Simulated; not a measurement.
# Cl8Li5TiCo, PBEsol: a self-consistent calculation at fixed positions

Program: an electronic-structure code (development build), plane waves with its own PAW datasets. The cell is a crystal's, with a point defect. It was generated, and needn't be a real material.

## Input

Lengths are in Å, energies in eV and positions fractional. Keys for the starting density, mixing and convergence are left out.

```yaml
crystal:
  lattice:
    - [0.028844, 5.320332, 5.131352]
    - [5.207297, 0.020409, 5.139787]
    - [5.220543, 5.342014, 0.007162]
  atoms:
    - { symbol: Cl, position: [0.758405, 0.231755, 0.241172] }
    - { symbol: Cl, position: [0.231897, 0.714651, 0.275057] }
    - { symbol: Cl, position: [0.311262, 0.728424, 0.728678] }
    - { symbol: Cl, position: [0.799712, 0.22436, 0.755107] }
    - { symbol: Cl, position: [0.282667, 0.225356, 0.75821] }
    - { symbol: Cl, position: [0.76803, 0.755483, 0.253072] }
    - { symbol: Cl, position: [0.204818, 0.299206, 0.229092] }
    - { symbol: Cl, position: [0.766262, 0.707269, 0.791096] }
    - { symbol: Li, position: [0.450224, 0.006295, 0.990852] }
    - { symbol: Li, position: [0.485506, 0.99722, 0.491343] }
    - { symbol: Li, position: [0.975947, 0.461191, 0.530206] }
    - { symbol: Li, position: [0.986995, 0.480901, 0.00458] }
    - { symbol: Ti, position: [0.524656, 0.476598, 0.985605] }
    - { symbol: Li, position: [0.988838, 0.012888, 0.519126] }
    - { symbol: Co, position: [0.990031, 0.02122, 0.027588] }
kpoints:
  mp_grid: { grid: [3, 3, 3], shift: [0.5, 0.0, 0.5] }
magnetization:
  spin_polarized: false
scf:
  occupations: { method: cold, width: 0.0109 }
  lower_state_search: "off"
hamiltonian:
  pseudopotentials: { kind: paw }
  xc: pbesol
basis:
  ecutwfc: 420
```

## Result

- Free energy: -17086.9048 eV per cell, -1139.1270 eV per atom (its zero depends on the PAW datasets)
- Energy extrapolated to zero smearing: -17086.9050 eV per cell
- Valence electrons: 100
- k-points at the start of the run: 14
- Spin: not polarised

Electrons near each atom are the smooth valence density's integral over a sphere (radii in Å: Cl 1.28, Li 1.40, Ti 1.40, Co 1.39). The spheres may overlap, only waves up to 11 Å⁻¹ are summed, and the values aren't ionic charges.

| Atom | Electrons |
|---|---|
| Cl 1 | 6.30 |
| Cl 2 | 6.19 |
| Cl 3 | 6.22 |
| Cl 4 | 6.30 |
| Cl 5 | 6.24 |
| Cl 6 | 6.21 |
| Cl 7 | 6.25 |
| Cl 8 | 6.27 |
| Li 9 | 2.75 |
| Li 10 | 2.67 |
| Li 11 | 2.91 |
| Li 12 | 2.80 |
| Ti 13 | 10.72 |
| Li 14 | 2.53 |
| Co 15 | 16.39 |

Long-wave Fourier components of the smooth valence density, as its integral over the cell times exp(-iG·r), in electrons:

| h k l | d, Å | Re | Im |
|---|---|---|---|
| 1 1 1 | 6.044 | 25.8 | -2.99 |
| 0 0 1 | 6.033 | 24.4 | -1.25 |
| 0 1 0 | 6.013 | 5.00 | -4.56 |
| 1 0 0 | 6.000 | 10.2 | 2.76 |
| 1 0 1 | 5.321 | 4.15 | -3.01 |
| 0 1 1 | 5.199 | 3.25 | -6.79 |
| 1 1 0 | 5.132 | 17.7 | -3.21 |
| 1 1 2 | 3.734 | 14.7 | -8.28 |
| 1 -1 0 | 3.704 | 15.4 | 4.37 |
| 0 1 -1 | 3.694 | 2.72 | -2.36 |
| 2 1 1 | 3.693 | 2.96 | 1.61 |
| 1 2 1 | 3.658 | 2.61 | -5.96 |
| 1 0 -1 | 3.647 | 3.79 | 9.08 |
| 2 1 2 | 3.199 | 8.63 | -3.45 |

This state isn't known to be the ground state.
